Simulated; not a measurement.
# ErDy, r2SCANh: a self-consistent calculation at fixed positions

Program: an electronic-structure code (development build), plane waves with its own PAW datasets. The cell is a known structure type with other elements put in, at an estimated volume. It was generated, and needn't be a real material.

## Input

Lengths are in Å, energies in eV and positions fractional. Keys for the starting density, mixing and convergence are left out.

```yaml
crystal:
  lattice:
    - [0.0, 2.968606, 2.968606]
    - [2.968606, 0.0, 2.968606]
    - [2.968606, 2.968606, 0.0]
  atoms:
    - { symbol: Er, position: [0.0, 0.0, 0.0] }
    - { symbol: Dy, position: [0.5, 0.5, 0.5] }
kpoints:
  mp_grid: { grid: [3, 3, 3], shift: [0, 0, 0] }
magnetization:
  spin_polarized: false
scf:
  occupations: { method: fermi_dirac }
hamiltonian:
  pseudopotentials: { kind: paw }
  xc: r2scanh
basis:
  ecutwfc: 500
```

## Result

The hybrid ran on the mesh above. Its free energy and density were then corrected to a 5×5×5 mesh, by adding the change that an r2SCAN run showed between the two meshes.

- Free energy: -22703.4133 eV per cell, -11351.7066 eV per atom (its zero depends on the PAW datasets)
- Valence electrons: 42
- Spin: not polarised

Electrons near each atom are the smooth valence density's integral over a sphere (radii in Å: Er 1.40, Dy 1.40). The spheres may overlap, only waves up to 11 Å⁻¹ are summed, and the values aren't ionic charges.

| Atom | Electrons |
|---|---|
| Er 1 | 20.23 |
| Dy 2 | 18.10 |

Long-wave Fourier components of the smooth valence density, as its integral over the cell times exp(-iG·r), in electrons:

| h k l | d, Å | Re | Im |
|---|---|---|---|
| 0 0 1 | 3.428 | 1.95 | 0.00 |
| 0 1 0 | 3.428 | 1.95 | 0.00 |
| 1 0 0 | 3.428 | 1.95 | 0.00 |
| 1 1 1 | 3.428 | 1.96 | 0.00 |
| 0 1 1 | 2.969 | 26.8 | 0.00 |
| 1 0 1 | 2.969 | 26.8 | 0.00 |
| 1 1 0 | 2.969 | 26.8 | 0.00 |
| 0 1 -1 | 2.099 | 20.3 | 0.00 |
| 1 0 -1 | 2.099 | 20.2 | 0.00 |
| 1 1 2 | 2.099 | 20.3 | 0.00 |
| 1 2 1 | 2.099 | 20.2 | 0.00 |
| 1 -1 0 | 2.099 | 20.3 | 0.00 |
| 2 1 1 | 2.099 | 20.3 | 0.00 |
| 0 1 2 | 1.790 | 1.48 | 0.00 |

A later search on this cell and these settings reached a state 161 meV per atom lower, so the state above isn't the ground state.
